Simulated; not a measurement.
# S2Cr2, LDA: a self-consistent calculation at fixed positions

Program: an electronic-structure code (development build), plane waves with its own PAW datasets. The cell is a known structure type with other elements put in, at an estimated volume. It was generated, and needn't be a real material.

## Input

Lengths are in Å, energies in eV and positions fractional. Keys for the starting density, mixing and convergence are left out.

```yaml
crystal:
  lattice:
    - [0.0, 4.960248, 4.960248]
    - [2.480124, 0.0, 2.480124]
    - [2.480124, 2.480124, 0.0]
  atoms:
    - { symbol: S, position: [0.25, 0.5, 0.5] }
    - { symbol: Cr, position: [0.0, 0.0, 0.0], spin: 2.2, spin_axis: [0.0, 0.0, 1.0] }
    - { symbol: S, position: [0.75, 0.5, 0.5] }
    - { symbol: Cr, position: [0.5, 0.0, 0.0], spin: 2.2, spin_axis: [0.86603, 0.0, -0.5] }
kpoints:
  mp_grid: { grid: [3, 6, 6], shift: [0.0, 0.0, 0.0] }
magnetization:
  noncollinear: true
  spin_orbit: false
scf:
  occupations: { method: fermi_dirac, width: 0.0585 }
hamiltonian:
  pseudopotentials: { kind: paw }
  xc: lda
basis:
  ecutwfc: 420
```

## Result

The moments were held by a constraint that the input above leaves out: spin_locking {"lock_directions": true}.

- Free energy: -8386.0768 eV per cell, -2096.5192 eV per atom (its zero depends on the PAW datasets)
- Energy extrapolated to zero smearing: -8386.0553 eV per cell
- Valence electrons: 40
- k-points at the start of the run: 16
- Spin: spinor wavefunctions
- Total spin moment of the cell: about (3.0, 0.0, 1.7) μB

Electrons near each atom are the smooth valence density's integral over a sphere (radii in Å: S 1.32, Cr 1.40). The spheres may overlap, only waves up to 11 Å⁻¹ are summed, and the values aren't ionic charges. The spin moments are the program's own, under a smooth weight round each atom that overlaps its neighbours', so an atom can show some of a neighbour's spin and they needn't add up to the total.

| Atom | Electrons | Spin moment (x, y, z), μB |
|---|---|---|
| S 1 | 5.53 | 0.08, 0.00, 0.05 |
| Cr 2 | 13.31 | 0.01, 0.00, 2.87 |
| S 3 | 5.53 | 0.08, 0.00, 0.05 |
| Cr 4 | 13.31 | 2.49, 0.00, -1.43 |

Long-wave Fourier components of the smooth valence density, as the integral over the cell of the density times exp(-iG·r), in electrons:

| h k l | d, Å | Re | Im |
|---|---|---|---|
| 0 0 1 | 2.864 | 13.4 | 0.00 |
| 0 1 0 | 2.864 | 13.4 | 0.00 |
| 2 0 0 | 2.864 | 13.4 | 0.00 |
| 2 1 1 | 2.864 | 13.4 | 0.00 |
| 0 1 1 | 2.480 | 19.8 | 0.00 |
| 2 0 1 | 2.480 | 19.8 | 0.00 |
| 2 1 0 | 2.480 | 19.8 | 0.00 |
| 0 1 -1 | 1.754 | 12.1 | 0.00 |
| 2 0 -1 | 1.754 | 12.1 | 0.00 |
| 2 1 2 | 1.754 | 12.1 | 0.00 |
| 2 2 1 | 1.754 | 12.1 | 0.00 |
| 2 -1 0 | 1.754 | 12.1 | 0.00 |
| 4 1 1 | 1.754 | 12.1 | 0.00 |
| 0 1 2 | 1.496 | 9.07 | 0.00 |
